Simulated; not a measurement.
# TeClS3Au3, a composed functional: a self-consistent calculation at fixed positions

Program: an electronic-structure code (development build), plane waves with its own PAW datasets. The cell is a known structure type with other elements put in, at an estimated volume. It was generated, and needn't be a real material.

## Input

Lengths are in Å, energies in eV and positions fractional. Keys for the starting density, mixing and convergence are left out.

```yaml
crystal:
  lattice:
    - [3.851429, 2.223626, 3.628014]
    - [-3.851429, 2.223626, 3.628014]
    - [0.0, -4.447252, 3.628014]
  atoms:
    - { symbol: Te, position: [0.25, 0.25, 0.25] }
    - { symbol: Cl, position: [0.5705, 0.5705, 0.5705] }
    - { symbol: S, position: [0.97437, 0.46562, 0.97437] }
    - { symbol: S, position: [0.97437, 0.97437, 0.46562] }
    - { symbol: S, position: [0.46562, 0.97437, 0.97437] }
    - { symbol: Au, position: [0.76984, 0.19811, 0.76984] }
    - { symbol: Au, position: [0.76984, 0.76984, 0.19811] }
    - { symbol: Au, position: [0.19811, 0.76984, 0.76984] }
kpoints:
  mp_grid: { grid: [3, 3, 3], shift: [0.0, 0.0, 0.0] }
magnetization:
  spin_polarized: false
scf:
  occupations: { method: tetrahedron }
  lower_state_search: "off"
hamiltonian:
  pseudopotentials: { kind: paw }
  xc: { exchange: pbe, correlation: lyp }
basis:
  ecutwfc: 420
```

## Result

- Free energy: -50169.6936 eV per cell, -6271.2117 eV per atom (its zero depends on the PAW datasets)
- Valence electrons: 98
- k-points at the start of the run: 6
- Spin: not polarised

Electrons near each atom are the smooth valence density's integral over a sphere (radii in Å: Te 1.40, Cl 1.28, S 1.32, Au 1.40). The spheres may overlap, only waves up to 11 Å⁻¹ are summed, and the values aren't ionic charges.

| Atom | Electrons |
|---|---|
| Te 1 | 13.98 |
| Cl 2 | 6.28 |
| S 3 | 5.45 |
| S 4 | 5.45 |
| S 5 | 5.45 |
| Au 6 | 17.92 |
| Au 7 | 17.92 |
| Au 8 | 17.92 |

Long-wave Fourier components of the smooth valence density, as its integral over the cell times exp(-iG·r), in electrons:

| h k l | d, Å | Re | Im |
|---|---|---|---|
| 0 0 1 | 5.688 | 8.83 | 6.73 |
| 0 1 0 | 5.688 | 8.83 | 6.73 |
| 1 0 0 | 5.688 | 8.83 | 6.73 |
| 0 1 1 | 4.217 | 2.52 | 4.02 |
| 1 0 1 | 4.217 | 2.52 | 4.02 |
| 1 1 0 | 4.217 | 2.52 | 4.02 |
| 0 1 -1 | 3.851 | 0.96 | 0.00 |
| 1 0 -1 | 3.851 | 0.96 | 0.00 |
| 1 -1 0 | 3.851 | 0.96 | 0.00 |
| 1 1 1 | 3.628 | -12.9 | 50.1 |
| 1 1 -1 | 3.189 | -10.6 | -43.3 |
| 1 -1 1 | 3.189 | -10.6 | -43.3 |
| 1 -1 -1 | 3.189 | -10.6 | 43.3 |
| 0 0 2 | 2.844 | -30.7 | -1.33 |

This state isn't known to be the ground state.
